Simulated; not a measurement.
# MgN2S2, PBE: a self-consistent calculation at fixed positions

Program: an electronic-structure code (development build), plane waves with its own PAW datasets. The cell is a known structure type with other elements put in, at an estimated volume. It was generated, and needn't be a real material.

## Input

Lengths are in Å, energies in eV and positions fractional. Keys for the starting density, mixing and convergence are left out.

```yaml
crystal:
  lattice:
    - [3.722204, 3.722204, 0.0]
    - [3.722204, -3.722204, 0.0]
    - [0.0, 0.0, -3.722204]
  atoms:
    - { symbol: Mg, position: [0.0, 0.0, 0.0] }
    - { symbol: "N", position: [0.25, 0.75, 0.0] }
    - { symbol: "N", position: [0.75, 0.25, 0.0] }
    - { symbol: S, position: [0.25, 0.25, 0.5] }
    - { symbol: S, position: [0.75, 0.75, 0.5] }
kpoints:
  mp_grid: { grid: [4, 4, 5], shift: [0.5, 0.5, 0.0] }
magnetization:
  spin_polarized: false
scf:
  occupations: { method: fermi_dirac, width: 0.0501 }
  lower_state_search: "off"
hamiltonian:
  pseudopotentials: { kind: paw }
  xc: pbe
basis:
  ecutwfc: 420
```

## Result

- Free energy: -4483.7291 eV per cell, -896.7458 eV per atom (its zero depends on the PAW datasets)
- Energy extrapolated to zero smearing: -4483.6992 eV per cell
- Valence electrons: 32
- k-points at the start of the run: 18
- Spin: not polarised

Electrons near each atom are the smooth valence density's integral over a sphere (radii in Å: Mg 1.40, N 1.02, S 1.32). The spheres may overlap, only waves up to 11 Å⁻¹ are summed, and the values aren't ionic charges.

| Atom | Electrons |
|---|---|
| Mg 1 | 9.90 |
| N 2 | 4.23 |
| N 3 | 4.23 |
| S 4 | 4.80 |
| S 5 | 4.80 |

Long-wave Fourier components of the smooth valence density, as its integral over the cell times exp(-iG·r), in electrons:

| h k l | d, Å | Re | Im |
|---|---|---|---|
| 0 1 0 | 5.264 | 8.55 | 0.00 |
| 1 0 0 | 5.264 | 8.55 | 0.00 |
| 0 0 1 | 3.722 | 8.60 | 0.00 |
| 1 1 0 | 3.722 | 8.61 | 0.00 |
| 1 -1 0 | 3.722 | 6.99 | 0.00 |
| 0 1 1 | 3.039 | 7.10 | 0.00 |
| 0 1 -1 | 3.039 | 7.10 | 0.00 |
| 1 0 1 | 3.039 | 7.10 | 0.00 |
| 1 0 -1 | 3.039 | 7.10 | 0.00 |
| 0 2 0 | 2.632 | -2.74 | 0.00 |
| 1 1 1 | 2.632 | 16.2 | 0.00 |
| 1 1 -1 | 2.632 | 16.2 | 0.00 |
| 1 -1 1 | 2.632 | -2.75 | 0.00 |
| 1 -1 -1 | 2.632 | -2.75 | 0.00 |

This state isn't known to be the ground state.
